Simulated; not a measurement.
# V2Te4, r2SCAN0: a self-consistent calculation at fixed positions

Program: an electronic-structure code (development build), plane waves with its own PAW datasets. The cell is a known structure type with other elements put in, at an estimated volume. It was generated, and needn't be a real material.

## Input

Lengths are in Å, energies in eV and positions fractional. Keys for the starting density, mixing and convergence are left out.

```yaml
crystal:
  lattice:
    - [3.971288, 0.0, 0.0]
    - [0.0, 5.422925, 0.0]
    - [0.0, 0.0, 6.442857]
  atoms:
    - { symbol: V, position: [0.0, 0.0, 0.0], spin: 2.0 }
    - { symbol: V, position: [0.5, 0.5, 0.5], spin: 2.0 }
    - { symbol: Te, position: [0.0, 0.22, 0.36] }
    - { symbol: Te, position: [0.5, 0.28, 0.86] }
    - { symbol: Te, position: [0.0, 0.78, 0.64] }
    - { symbol: Te, position: [0.5, 0.72, 0.14] }
kpoints:
  mp_grid: { grid: [5, 4, 3], shift: [0, 0, 0] }
magnetization:
  spin_polarized: true
scf:
  occupations: { method: fermi_dirac }
hamiltonian:
  pseudopotentials: { kind: paw }
  xc: r2scan0
basis:
  ecutwfc: 500
```

## Result

- Free energy: -33813.1123 eV per cell, -5635.5187 eV per atom (its zero depends on the PAW datasets)
- Energy extrapolated to zero smearing: -33813.1112 eV per cell
- Valence electrons: 90
- k-points at the start of the run: 18
- Spin: collinear
- Total spin moment of the cell: about 6.0 μB

Electrons near each atom are the smooth valence density's integral over a sphere (radii in Å: V 1.40, Te 1.40). The spheres may overlap, only waves up to 11 Å⁻¹ are summed, and the values aren't ionic charges. The spin moments are the program's own, from other spheres that don't overlap.

| Atom | Electrons | Spin moment, μB |
|---|---|---|
| V 1 | 12.36 | 2.40 |
| V 2 | 12.36 | 2.40 |
| Te 3 | 14.26 | 0.00 |
| Te 4 | 14.26 | 0.00 |
| Te 5 | 14.26 | 0.00 |
| Te 6 | 14.26 | 0.00 |

Long-wave Fourier components of the smooth valence density, as the integral over the cell of the density times exp(-iG·r), in electrons:

| h k l | d, Å | Re | Im |
|---|---|---|---|
| 0 1 1 | 4.149 | 14.6 | 0.00 |
| 0 1 -1 | 4.149 | 14.6 | 0.00 |
| 1 0 1 | 3.381 | -8.14 | 0.00 |
| 1 0 -1 | 3.381 | -8.14 | 0.00 |
| 0 0 2 | 3.221 | 10.2 | 0.00 |
| 1 1 0 | 3.204 | 25.0 | 0.00 |
| 1 -1 0 | 3.204 | 25.0 | 0.00 |
| 1 1 1 | 2.869 | -27.2 | 0.00 |
| 1 1 -1 | 2.869 | 27.2 | 0.00 |
| 1 -1 1 | 2.869 | 27.2 | 0.00 |
| 1 -1 -1 | 2.869 | -27.2 | 0.00 |
| 0 1 2 | 2.770 | 33.8 | 0.00 |
| 0 1 -2 | 2.770 | -33.8 | 0.00 |
| 0 2 0 | 2.712 | -16.5 | 0.00 |

This state isn't known to be the ground state.
